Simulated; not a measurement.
# O4TbBi2Ag, PBE: a self-consistent calculation at fixed positions

Program: an electronic-structure code (development build), plane waves with its own PAW datasets. The cell is a crystal's, with a point defect. It was generated, and needn't be a real material.

## Input

Lengths are in Å, energies in eV and positions fractional. Keys for the starting density, mixing and convergence are left out.

```yaml
crystal:
  lattice:
    - [3.747264, 0.001112, 0.016069]
    - [0.001112, 3.748778, -0.004371]
    - [0.039308, -0.010693, 9.178786]
  atoms:
    - { symbol: O, position: [0.494228, 0.00242, 0.859482] }
    - { symbol: O, position: [0.997505, 0.514134, 0.853641] }
    - { symbol: O, position: [0.501692, 0.99249, 0.147209] }
    - { symbol: O, position: [0.998539, 0.50375, 0.146494] }
    - { symbol: Tb, position: [0.007984, 0.007827, 0.006128] }
    - { symbol: Bi, position: [0.496106, 0.493572, 0.740738] }
    - { symbol: Bi, position: [0.504901, 0.500572, 0.260002] }
    - { symbol: Ag, position: [0.006852, 0.997343, 0.50242] }
kpoints:
  mp_grid: { grid: [5, 5, 2], shift: [0.5, 0.0, 0.5] }
magnetization:
  spin_polarized: false
scf:
  occupations: { method: fermi_dirac }
  lower_state_search: "off"
hamiltonian:
  pseudopotentials: { kind: paw }
  xc: pbe
basis:
  ecutwfc: 420
```

## Result

- Free energy: -44593.1376 eV per cell, -5574.1422 eV per atom (its zero depends on the PAW datasets)
- Energy extrapolated to zero smearing: -44592.7982 eV per cell
- Valence electrons: 92
- k-points at the start of the run: 25
- Spin: not polarised

Electrons near each atom are the smooth valence density's integral over a sphere (radii in Å: O 0.95, Tb 1.40, Bi 1.40, Ag 1.40). The spheres may overlap, only waves up to 11 Å⁻¹ are summed, and the values aren't ionic charges.

| Atom | Electrons |
|---|---|
| O 1 | 5.76 |
| O 2 | 5.76 |
| O 3 | 5.79 |
| O 4 | 5.79 |
| Tb 5 | 17.16 |
| Bi 6 | 12.94 |
| Bi 7 | 12.97 |
| Ag 8 | 17.95 |

Long-wave Fourier components of the smooth valence density, as its integral over the cell times exp(-iG·r), in electrons:

| h k l | d, Å | Re | Im |
|---|---|---|---|
| 0 0 1 | 9.178 | 12.2 | -0.55 |
| 0 0 2 | 4.589 | 3.66 | -1.40 |
| 0 1 0 | 3.749 | 8.93 | -0.05 |
| 1 0 0 | 3.747 | 8.92 | -1.24 |
| 1 0 1 | 3.480 | 0.75 | -0.22 |
| 0 1 -1 | 3.473 | 0.03 | -0.03 |
| 0 1 1 | 3.468 | 0.72 | -0.81 |
| 1 0 -1 | 3.459 | -0.50 | 0.10 |
| 0 0 3 | 3.059 | -14.9 | -0.27 |
| 1 0 2 | 2.915 | 38.7 | -2.56 |
| 0 1 -2 | 2.907 | 39.1 | 0.96 |
| 0 1 2 | 2.900 | 38.9 | -1.46 |
| 1 0 -2 | 2.890 | 38.2 | 0.25 |
| 1 1 0 | 2.651 | 18.9 | -1.01 |

This state isn't known to be the ground state.
